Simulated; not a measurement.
# BaF6Cr, r2SCAN +U: a self-consistent calculation at fixed positions

Program: an electronic-structure code (development build), plane waves with its own PAW datasets. The cell is strained, with displaced atoms. It was generated, and needn't be a real material.

## Input

Lengths are in Å, energies in eV and positions fractional. Keys for the starting density, mixing and convergence are left out.

```yaml
crystal:
  lattice:
    - [3.593901, 2.038665, 2.364496]
    - [-3.679299, 2.038292, 2.496352]
    - [-0.043022, -4.026015, 2.385127]
  atoms:
    - { symbol: Ba, position: [0.490609, 0.494601, 0.504834] }
    - { symbol: F, position: [0.263803, 0.900301, 0.255633] }
    - { symbol: F, position: [0.259112, 0.256718, 0.892564] }
    - { symbol: F, position: [0.900977, 0.261249, 0.2577] }
    - { symbol: F, position: [0.741624, 0.104385, 0.74211] }
    - { symbol: F, position: [0.111997, 0.742933, 0.74203] }
    - { symbol: F, position: [0.744704, 0.737199, 0.095073] }
    - { symbol: Cr, position: [0.003418, 0.998063, 0.993428] }
kpoints:
  mp_grid: { grid: [4, 4, 4], shift: [0.5, 0.5, 0.0] }
magnetization:
  spin_polarized: true
scf:
  occupations: { method: fermi_dirac }
hamiltonian:
  pseudopotentials: { kind: paw }
  xc: r2scan
  hubbard:
    projectors: all-electron-ortho-atomic
    sites: [{ species: Cr, l: d, u_eff: 4.87 }]
basis:
  ecutwfc: 500
```

## Result

- Free energy: -14211.4208 eV per cell, -1776.4276 eV per atom (its zero depends on the PAW datasets)
- Energy extrapolated to zero smearing: -14211.4208 eV per cell
- Valence electrons: 66
- k-points at the start of the run: 32
- Spin: collinear
- Total spin moment of the cell: about 2.0 μB

Electrons near each atom are the smooth valence density's integral over a sphere (radii in Å: Ba 1.40, F 0.96, Cr 1.40). The spheres may overlap, only waves up to 11 Å⁻¹ are summed, and the values aren't ionic charges. The spin moments are the program's own, from other spheres that don't overlap.

| Atom | Electrons | Spin moment, μB |
|---|---|---|
| Ba 1 | 7.32 | 0.00 |
| F 2 | 6.78 | -0.02 |
| F 3 | 6.80 | -0.01 |
| F 4 | 6.77 | 0.01 |
| F 5 | 6.79 | -0.02 |
| F 6 | 6.79 | 0.02 |
| F 7 | 6.78 | -0.01 |
| Cr 8 | 15.67 | 1.64 |

Eigenvalues of the Hubbard occupation matrices (spin up; spin down):

- Cr 8 3d: 0.25 0.32 0.37 0.97 0.97; 0.12 0.12 0.16 0.28 0.29

Long-wave Fourier components of the smooth valence density, as its integral over the cell times exp(-iG·r), in electrons:

| h k l | d, Å | Re | Im |
|---|---|---|---|
| 0 1 0 | 4.816 | 13.9 | -0.24 |
| 1 0 0 | 4.672 | 13.8 | -0.97 |
| 0 0 1 | 4.617 | 14.2 | 1.01 |
| 1 -1 0 | 3.635 | 10.8 | -0.35 |
| 1 0 -1 | 3.534 | 10.9 | 0.21 |
| 0 1 -1 | 3.532 | 11.1 | 0.15 |
| 0 1 1 | 3.164 | 14.2 | 0.96 |
| 1 1 0 | 3.129 | 14.3 | -0.37 |
| 1 0 1 | 3.080 | 14.4 | 0.30 |
| 1 -1 -1 | 2.889 | 14.9 | -1.31 |
| 1 -1 1 | 2.824 | 14.7 | -0.11 |
| 1 1 -1 | 2.811 | 14.9 | -1.36 |
| 1 1 1 | 2.414 | -19.0 | 0.37 |
| 0 2 0 | 2.408 | -6.47 | 0.14 |

This state isn't known to be the ground state.
